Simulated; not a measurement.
# NaCrSe2, a composed functional: a self-consistent calculation at fixed positions

Program: an electronic-structure code (development build), plane waves with its own PAW datasets. The cell is strained, with displaced atoms. It was generated, and needn't be a real material.

## Input

Lengths are in Å, energies in eV and positions fractional. Keys for the starting density, mixing and convergence are left out.

```yaml
crystal:
  lattice:
    - [1.878056, 3.279331, -0.009661]
    - [-1.904571, 3.294639, 0.000701]
    - [-0.009889, -2.200673, 6.923041]
  atoms:
    - { symbol: Na, position: [0.521381, 0.474483, 0.511654] }
    - { symbol: Cr, position: [0.999411, 0.04107, 0.985174], spin: 3.0 }
    - { symbol: Se, position: [0.251901, 0.261813, 0.789952] }
    - { symbol: Se, position: [0.746556, 0.69118, 0.199079] }
kpoints:
  mp_grid: { grid: [3, 3, 2], shift: [0, 0, 0] }
magnetization:
  spin_polarized: true
scf:
  occupations: { method: gaussian, width: 0.0378 }
hamiltonian:
  pseudopotentials: { kind: paw }
  xc: { preset: r2scan0, exx: 0.212 }
basis:
  ecutwfc: 500
```

## Result

The hybrid ran on the mesh above. Its free energy and density were then corrected to a 6×6×3 mesh, by adding the change that an r2SCAN run showed between the two meshes.

- Free energy: -15829.1145 eV per cell, -3957.2786 eV per atom (its zero depends on the PAW datasets)
- Valence electrons: 55
- k-points at the start of the run: 10
- Spin: collinear
- Total spin moment of the cell: about 3.0 μB

Electrons near each atom are the smooth valence density's integral over a sphere (radii in Å: Na 1.40, Cr 1.40, Se 1.40). The spheres may overlap, only waves up to 11 Å⁻¹ are summed, and the values aren't ionic charges. The spin moments are the program's own, from other spheres that don't overlap.

| Atom | Electrons | Spin moment, μB |
|---|---|---|
| Na 1 | 8.26 | -0.01 |
| Cr 2 | 13.07 | 2.99 |
| Se 3 | 15.25 | -0.11 |
| Se 4 | 15.17 | -0.13 |

Long-wave Fourier components of the smooth valence density, as the integral over the cell of the density times exp(-iG·r), in electrons:

| h k l | d, Å | Re | Im |
|---|---|---|---|
| 0 0 1 | 6.920 | 12.8 | 2.05 |
| 0 0 2 | 3.460 | -3.19 | -0.55 |
| 0 1 0 | 3.251 | -2.36 | -4.33 |
| 1 1 -1 | 3.248 | 1.27 | -4.09 |
| 1 0 0 | 3.224 | 2.57 | 0.94 |
| 0 1 -1 | 3.133 | -6.78 | -4.30 |
| 1 1 0 | 3.131 | -5.61 | -5.60 |
| 1 0 -1 | 3.122 | -5.41 | -0.62 |
| 0 1 1 | 2.783 | 32.9 | 2.38 |
| 1 1 -2 | 2.780 | 33.8 | -1.06 |
| 1 0 1 | 2.757 | 34.7 | 0.30 |
| 1 0 -2 | 2.575 | -8.28 | -0.93 |
| 0 1 -2 | 2.574 | -5.06 | -6.04 |
| 1 1 1 | 2.574 | -7.58 | -2.93 |

This state isn't known to be the ground state. The atoms' spin moments are those before the correction to the finer mesh.
